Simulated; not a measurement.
# HfLi2F6, PBE: a self-consistent calculation at fixed positions

Program: an electronic-structure code (development build), plane waves with its own PAW datasets. The cell is strained, with displaced atoms. It was generated, and needn't be a real material.

## Input

Lengths are in Å, energies in eV and positions fractional. Keys for the starting density, mixing and convergence are left out.

```yaml
crystal:
  lattice:
    - [2.469569, 4.291676, -0.006134]
    - [-2.484689, 4.300406, 0.001569]
    - [-0.007192, -0.00246, 4.6292]
  atoms:
    - { symbol: Hf, position: [0.014101, 0.981458, 0.937412] }
    - { symbol: Li, position: [0.355877, 0.344169, 0.512638] }
    - { symbol: Li, position: [0.652814, 0.65119, 0.5092] }
    - { symbol: F, position: [0.95403, 0.344642, 0.20399] }
    - { symbol: F, position: [0.704168, 0.986448, 0.293615] }
    - { symbol: F, position: [0.310918, 0.680783, 0.234695] }
    - { symbol: F, position: [0.708885, 0.318846, 0.720664] }
    - { symbol: F, position: [0.335751, 0.97639, 0.733032] }
    - { symbol: F, position: [0.027388, 0.696792, 0.705103] }
kpoints:
  mp_grid: { grid: [4, 4, 4], shift: [0.5, 0.5, 0.0] }
magnetization:
  spin_polarized: false
scf:
  occupations: { method: fermi_dirac }
  lower_state_search: "off"
hamiltonian:
  pseudopotentials: { kind: paw }
  xc: pbe
total_charge: 2
basis:
  ecutwfc: 420
```

## Result

- Free energy: -20999.1435 eV per cell, -2333.2382 eV per atom (its zero depends on the PAW datasets)
- Energy extrapolated to zero smearing: -20998.9337 eV per cell
- Valence electrons: 72
- k-points at the start of the run: 32
- Spin: not polarised

Electrons near each atom are the smooth valence density's integral over a sphere (radii in Å: Hf 1.40, Li 1.40, F 0.96). The spheres may overlap, only waves up to 11 Å⁻¹ are summed, and the values aren't ionic charges.

| Atom | Electrons |
|---|---|
| Hf 1 | 25.09 |
| Li 2 | 3.27 |
| Li 3 | 3.61 |
| F 4 | 6.48 |
| F 5 | 6.45 |
| F 6 | 6.56 |
| F 7 | 6.71 |
| F 8 | 6.73 |
| F 9 | 6.82 |

Long-wave Fourier components of the smooth valence density, as its integral over the cell times exp(-iG·r), in electrons:

| h k l | d, Å | Re | Im |
|---|---|---|---|
| 0 0 1 | 4.629 | 12.1 | 8.69 |
| 0 1 0 | 4.298 | 19.5 | 4.54 |
| 1 1 0 | 4.296 | 24.0 | 0.03 |
| 1 0 0 | 4.285 | 21.1 | -0.23 |
| 0 1 1 | 3.153 | 15.7 | 8.43 |
| 1 1 -1 | 3.151 | 17.0 | -10.4 |
| 1 0 -1 | 3.150 | 16.9 | -9.43 |
| 1 1 1 | 3.147 | 18.5 | 3.98 |
| 0 1 -1 | 3.147 | 16.8 | -7.71 |
| 1 0 1 | 3.140 | 21.9 | 2.96 |
| 1 2 0 | 2.483 | 2.81 | 3.41 |
| 1 -1 0 | 2.477 | 1.17 | -3.12 |
| 2 1 0 | 2.476 | 9.77 | 0.26 |
| 0 0 2 | 2.315 | -11.4 | 3.58 |

This state isn't known to be the ground state.
